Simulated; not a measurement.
# Ni4In2, PBEsol: a self-consistent calculation at fixed positions

Program: an electronic-structure code (development build), plane waves with its own PAW datasets. The cell is a crystal's, with a point defect. It was generated, and needn't be a real material.

## Input

Lengths are in Å, energies in eV and positions fractional. Keys for the starting density, mixing and convergence are left out.

```yaml
crystal:
  lattice:
    - [4.056211, -0.066242, 0.110366]
    - [-2.085473, 3.714815, 0.078333]
    - [0.133603, 0.186631, 5.121479]
  atoms:
    - { symbol: Ni, position: [0.308639, 0.63829, 0.734051] }
    - { symbol: Ni, position: [0.670595, 0.317959, 0.280298] }
    - { symbol: Ni, position: [0.031519, 0.045056, 0.98484] }
    - { symbol: In, position: [0.99973, 0.999484, 0.500622] }
    - { symbol: In, position: [0.321222, 0.668433, 0.230254] }
    - { symbol: Ni, position: [0.675537, 0.349705, 0.738409] }
kpoints:
  mp_grid: { grid: [5, 5, 4], shift: [0.5, 0.0, 0.5] }
magnetization:
  spin_polarized: false
scf:
  occupations: { method: fermi_dirac, width: 0.0103 }
  lower_state_search: "off"
hamiltonian:
  pseudopotentials: { kind: paw }
  xc: pbesol
basis:
  ecutwfc: 420
```

## Result

- Free energy: -34269.6056 eV per cell, -5711.6009 eV per atom (its zero depends on the PAW datasets)
- Energy extrapolated to zero smearing: -34269.6038 eV per cell
- Valence electrons: 98
- k-points at the start of the run: 50
- Spin: not polarised

Electrons near each atom are the smooth valence density's integral over a sphere (radii in Å: Ni 1.38, In 1.40). The spheres may overlap, only waves up to 11 Å⁻¹ are summed, and the values aren't ionic charges.

| Atom | Electrons |
|---|---|
| Ni 1 | 17.96 |
| Ni 2 | 18.08 |
| Ni 3 | 17.74 |
| In 4 | 11.99 |
| In 5 | 12.06 |
| Ni 6 | 17.89 |

Long-wave Fourier components of the smooth valence density, as the integral over the cell of the density times exp(-iG·r), in electrons:

| h k l | d, Å | Re | Im |
|---|---|---|---|
| 0 0 1 | 5.106 | 1.10 | 7.55 |
| 0 1 0 | 3.673 | -5.69 | -10.6 |
| 1 -1 0 | 3.600 | -4.31 | -3.57 |
| 1 0 0 | 3.496 | 0.34 | 1.68 |
| 0 1 1 | 3.092 | 2.92 | -7.17 |
| 1 0 1 | 3.002 | 13.3 | -5.48 |
| 1 -1 1 | 2.960 | 3.59 | 4.60 |
| 1 -1 -1 | 2.925 | 12.6 | 2.74 |
| 0 1 -1 | 2.882 | 12.2 | 5.31 |
| 1 0 -1 | 2.779 | 1.71 | -5.03 |
| 0 0 2 | 2.553 | -23.7 | 1.06 |
| 0 1 2 | 2.173 | 42.1 | 5.83 |
| 1 0 2 | 2.148 | 26.8 | -4.16 |
| 1 -2 0 | 2.128 | 52.9 | 1.49 |

This state isn't known to be the ground state. Spin polarisation was switched off, and a magnetic state may lie much lower.
